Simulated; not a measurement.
# Rh4Sb4S4, r2SCAN: a self-consistent calculation at fixed positions

Program: an electronic-structure code (development build), plane waves with its own PAW datasets. The cell is a known structure type with other elements put in, at an estimated volume. It was generated, and needn't be a real material.

## Input

Lengths are in Å, energies in eV and positions fractional. Keys for the starting density, mixing and convergence are left out.

```yaml
crystal:
  lattice:
    - [6.009149, 0.0, 0.0]
    - [0.0, 6.009149, 0.0]
    - [0.0, 0.0, 6.009149]
  atoms:
    - { symbol: Rh, position: [0.9933, 0.2612, 0.0022] }
    - { symbol: Rh, position: [0.0067, 0.7388, 0.5022] }
    - { symbol: Rh, position: [0.5067, 0.2612, 0.5022] }
    - { symbol: Rh, position: [0.4933, 0.7388, 0.0022] }
    - { symbol: Sb, position: [0.3776, 0.6276, 0.3776] }
    - { symbol: Sb, position: [0.6224, 0.3724, 0.8776] }
    - { symbol: Sb, position: [0.1224, 0.6276, 0.8776] }
    - { symbol: Sb, position: [0.8776, 0.3724, 0.3776] }
    - { symbol: S, position: [0.6224, 0.8724, 0.6224] }
    - { symbol: S, position: [0.3776, 0.1276, 0.1224] }
    - { symbol: S, position: [0.8776, 0.8724, 0.1224] }
    - { symbol: S, position: [0.1224, 0.1276, 0.6224] }
kpoints:
  mp_grid: { grid: [3, 3, 3], shift: [0.5, 0.5, 0.5] }
magnetization:
  spin_polarized: false
scf:
  occupations: { method: fermi_dirac }
  lower_state_search: "off"
hamiltonian:
  pseudopotentials: { kind: paw }
  xc: r2scan
basis:
  ecutwfc: 500
```

## Result

- Free energy: -55287.4164 eV per cell, -4607.2847 eV per atom (its zero depends on the PAW datasets)
- Energy extrapolated to zero smearing: -55287.4161 eV per cell
- Valence electrons: 152
- k-points at the start of the run: 8
- Spin: not polarised

Electrons near each atom are the smooth valence density's integral over a sphere (radii in Å: Rh 1.40, Sb 1.40, S 1.32). The spheres may overlap, only waves up to 11 Å⁻¹ are summed, and the values aren't ionic charges.

| Atom | Electrons |
|---|---|
| Rh 1 | 16.65 |
| Rh 2 | 16.65 |
| Rh 3 | 16.65 |
| Rh 4 | 16.65 |
| Sb 5 | 13.43 |
| Sb 6 | 13.43 |
| Sb 7 | 13.43 |
| Sb 8 | 13.43 |
| S 9 | 5.36 |
| S 10 | 5.36 |
| S 11 | 5.36 |
| S 12 | 5.36 |

Long-wave Fourier components of the smooth valence density, as the integral over the cell of the density times exp(-iG·r), in electrons:

| h k l | d, Å | Re | Im |
|---|---|---|---|
| 0 1 0 | 6.009 | -26.3 | 0.00 |
| 1 1 0 | 4.249 | 16.7 | 0.00 |
| 1 -1 0 | 4.249 | -16.7 | 0.00 |
| 1 1 1 | 3.469 | -10.2 | -28.3 |
| 1 1 -1 | 3.469 | 10.2 | -28.3 |
| 1 -1 1 | 3.469 | 10.2 | 28.3 |
| 1 -1 -1 | 3.469 | -10.2 | 28.3 |
| 0 0 2 | 3.005 | 44.6 | 23.6 |
| 0 2 0 | 3.005 | -44.0 | 0.00 |
| 2 0 0 | 3.005 | 44.4 | 0.00 |
| 0 1 2 | 2.687 | -3.62 | -28.1 |
| 0 1 -2 | 2.687 | -3.62 | 28.1 |
| 1 2 0 | 2.687 | -28.5 | 0.00 |
| 1 -2 0 | 2.687 | 28.5 | 0.00 |

This state isn't known to be the ground state.
